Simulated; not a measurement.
# Ru8Se16, r2SCAN: a self-consistent calculation at fixed positions

Program: an electronic-structure code (development build), plane waves with its own PAW datasets. The cell is a stack of two films. It was generated, and needn't be a real material.

## Input

Lengths are in Å, energies in eV and positions fractional. Keys for the starting density, mixing and convergence are left out.

```yaml
crystal:
  lattice:
    - [5.939355, -0.013567, -0.088868]
    - [0.013567, -5.983678, 0.061784]
    - [-0.187152, -0.130114, 12.911575]
  atoms:
    - { symbol: Ru, position: [0.05511, 0.394778, 0.22627] }
    - { symbol: Ru, position: [0.490885, 0.888006, 0.210439] }
    - { symbol: Ru, position: [0.543739, 0.420834, 0.456239] }
    - { symbol: Ru, position: [0.032587, 0.905214, 0.436076] }
    - { symbol: Se, position: [0.396666, 0.853108, 0.380805] }
    - { symbol: Se, position: [0.172601, 0.321124, 0.008912] }
    - { symbol: Se, position: [0.920266, 0.016867, 0.254608] }
    - { symbol: Se, position: [0.673842, 0.502792, 0.16447] }
    - { symbol: Se, position: [0.637894, 0.027749, 0.049555] }
    - { symbol: Se, position: [0.904716, 0.595665, 0.396711] }
    - { symbol: Se, position: [0.153277, 0.795399, 0.156287] }
    - { symbol: Se, position: [0.393684, 0.336592, 0.285657] }
    - { symbol: Ru, position: [0.127634, 0.841069, 0.625516] }
    - { symbol: Ru, position: [0.128566, 0.305904, 0.853965] }
    - { symbol: Ru, position: [0.642738, 0.314937, 0.631402] }
    - { symbol: Ru, position: [0.606112, 0.816115, 0.85953] }
    - { symbol: Se, position: [0.501474, 0.222496, 0.806939] }
    - { symbol: Se, position: [0.726051, 0.913327, 0.563715] }
    - { symbol: Se, position: [0.244722, 0.664617, 0.92508] }
    - { symbol: Se, position: [0.957681, 0.408285, 0.67595] }
    - { symbol: Se, position: [0.766, 0.409232, 0.920851] }
    - { symbol: Se, position: [0.462876, 0.697432, 0.663754] }
    - { symbol: Se, position: [0.989139, 0.910194, 0.822851] }
    - { symbol: Se, position: [0.231531, 0.240026, 0.551401] }
kpoints:
  mp_grid: { grid: [3, 3, 2], shift: [0.5, 0.0, 0.5] }
magnetization:
  spin_polarized: false
scf:
  occupations: { method: fermi_dirac }
  lower_state_search: "off"
hamiltonian:
  pseudopotentials: { kind: paw }
  xc: r2scan
basis:
  ecutwfc: 500
```

## Result

- Free energy: -134769.5260 eV per cell, -5615.3969 eV per atom (its zero depends on the PAW datasets)
- Energy extrapolated to zero smearing: -134769.2957 eV per cell
- Valence electrons: 384
- k-points at the start of the run: 9
- Spin: not polarised

Electrons near each atom are the smooth valence density's integral over a sphere (radii in Å: Ru 1.40, Se 1.40). The spheres may overlap, only waves up to 11 Å⁻¹ are summed, and the values aren't ionic charges.

| Atom | Electrons |
|---|---|
| Ru 1 | 15.43 |
| Ru 2 | 15.50 |
| Ru 3 | 15.19 |
| Ru 4 | 15.76 |
| Se 5 | 15.31 |
| Se 6 | 15.69 |
| Se 7 | 15.29 |
| Se 8 | 15.03 |
| Se 9 | 14.95 |
| Se 10 | 15.49 |
| Se 11 | 15.40 |
| Se 12 | 15.44 |
| Ru 13 | 15.31 |
| Ru 14 | 15.95 |
| Ru 15 | 15.79 |
| Ru 16 | 15.07 |
| Se 17 | 15.27 |
| Se 18 | 15.20 |
| Se 19 | 15.27 |
| Se 20 | 15.67 |
| Se 21 | 15.14 |
| Se 22 | 15.34 |
| Se 23 | 15.16 |
| Se 24 | 15.14 |

Long-wave Fourier components of the smooth valence density, as its integral over the cell times exp(-iG·r), in electrons:

| h k l | d, Å | Re | Im |
|---|---|---|---|
| 0 0 1 | 12.905 | -10.2 | 4.61 |
| 0 0 2 | 6.453 | -17.7 | 6.61 |
| 0 1 0 | 5.983 | -5.13 | 1.66 |
| 1 0 0 | 5.937 | 1.03 | -6.99 |
| 0 1 1 | 5.471 | 6.37 | -17.6 |
| 1 0 -1 | 5.455 | 7.94 | -1.93 |
| 0 1 -1 | 5.386 | -20.9 | -7.74 |
| 1 0 1 | 5.334 | -5.54 | -3.19 |
| 1 0 -2 | 4.435 | -11.2 | -6.15 |
| 0 1 2 | 4.433 | -4.15 | -6.41 |
| 0 1 -2 | 4.343 | 1.11 | 3.25 |
| 1 0 2 | 4.306 | 7.93 | 6.88 |
| 0 0 3 | 4.302 | -20.6 | 49.7 |
| 1 1 0 | 4.225 | 2.90 | 0.99 |

This state isn't known to be the ground state.
